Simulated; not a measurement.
# Tl2S4Cr2GaBaGeH, RPBE +U: a self-consistent calculation at fixed positions

Program: an electronic-structure code (development build), plane waves with its own PAW datasets. The cell is a stack of two films. It was generated, and needn't be a real material.

## Input

Lengths are in Å, energies in eV and positions fractional. Keys for the starting density, mixing and convergence are left out.

```yaml
crystal:
  lattice:
    - [7.418523, -0.010949, 0.010456]
    - [-0.395342, -5.556032, -0.009296]
    - [0.008868, 0.009899, 6.313797]
  atoms:
    - { symbol: Tl, position: [0.943124, 0.537088, 0.252932] }
    - { symbol: Tl, position: [0.99606, 0.052921, 0.517811] }
    - { symbol: S, position: [0.590093, 0.634365, 0.032185] }
    - { symbol: S, position: [0.645185, 0.152434, 0.338691] }
    - { symbol: Cr, position: [0.410048, 0.954704, 0.106464], spin: 3.0 }
    - { symbol: Cr, position: [0.484176, 0.45336, 0.374517], spin: 3.0 }
    - { symbol: S, position: [0.256525, 0.239806, 0.113952] }
    - { symbol: S, position: [0.321032, 0.743947, 0.438926] }
    - { symbol: Ga, position: [0.617109, 0.262658, 0.790459] }
    - { symbol: Ba, position: [0.93295, 0.729021, 0.78967] }
    - { symbol: Ge, position: [0.262834, 0.183966, 0.776019] }
    - { symbol: H, position: [0.61412, 0.603521, 0.781396] }
kpoints:
  mp_grid: { grid: [3, 3, 3], shift: [0.5, 0.5, 0.0] }
magnetization:
  spin_polarized: true
scf:
  occupations: { method: cold, width: 0.0286 }
hamiltonian:
  pseudopotentials: { kind: paw }
  xc: rpbe
  hubbard:
    projectors: atomic
    sites: [{ species: Cr, l: d, u: 3.25, j: 0.95 }]
basis:
  ecutwfc: 420
```

## Result

- Free energy: -47363.3387 eV per cell, -3946.9449 eV per atom (its zero depends on the PAW datasets)
- Energy extrapolated to zero smearing: -47363.3392 eV per cell
- Valence electrons: 116
- k-points at the start of the run: 14
- Spin: collinear
- Total spin moment of the cell: about 6.7 μB

Electrons near each atom are the smooth valence density's integral over a sphere (radii in Å: Tl 1.40, S 1.32, Cr 1.40, Ga 1.40, Ba 1.40, Ge 1.40, H 0.66). The spheres may overlap, only waves up to 11 Å⁻¹ are summed, and the values aren't ionic charges. The spin moments are the program's own, from other spheres that don't overlap.

| Atom | Electrons | Spin moment, μB |
|---|---|---|
| Tl 1 | 11.27 | 0.05 |
| Tl 2 | 11.52 | 0.01 |
| S 3 | 5.52 | -0.03 |
| S 4 | 5.45 | -0.11 |
| Cr 5 | 13.65 | 2.61 |
| Cr 6 | 13.60 | 2.82 |
| S 7 | 5.73 | -0.05 |
| S 8 | 5.44 | -0.10 |
| Ga 9 | 11.89 | 0.00 |
| Ba 10 | 7.57 | 0.01 |
| Ge 11 | 13.11 | -0.03 |
| H 12 | 0.66 | -0.01 |

Long-wave Fourier components of the smooth valence density, as its integral over the cell times exp(-iG·r), in electrons:

| h k l | d, Å | Re | Im |
|---|---|---|---|
| 1 0 0 | 7.401 | -15.1 | -7.84 |
| 0 0 1 | 6.314 | -1.81 | -4.93 |
| 0 1 0 | 5.557 | 1.98 | -16.7 |
| 1 0 1 | 4.809 | -11.7 | 3.32 |
| 1 0 -1 | 4.797 | -10.3 | -8.95 |
| 1 -1 0 | 4.600 | 7.58 | -24.8 |
| 1 1 0 | 4.302 | -1.57 | -2.40 |
| 0 1 -1 | 4.178 | -9.27 | -9.07 |
| 0 1 1 | 4.165 | 17.7 | 14.2 |
| 1 -1 1 | 3.725 | -2.32 | 5.03 |
| 1 -1 -1 | 3.710 | -21.1 | -21.9 |
| 2 0 0 | 3.700 | 17.9 | 8.55 |
| 1 1 -1 | 3.557 | -18.4 | -9.89 |
| 1 1 1 | 3.554 | -32.7 | -6.94 |

This state isn't known to be the ground state.
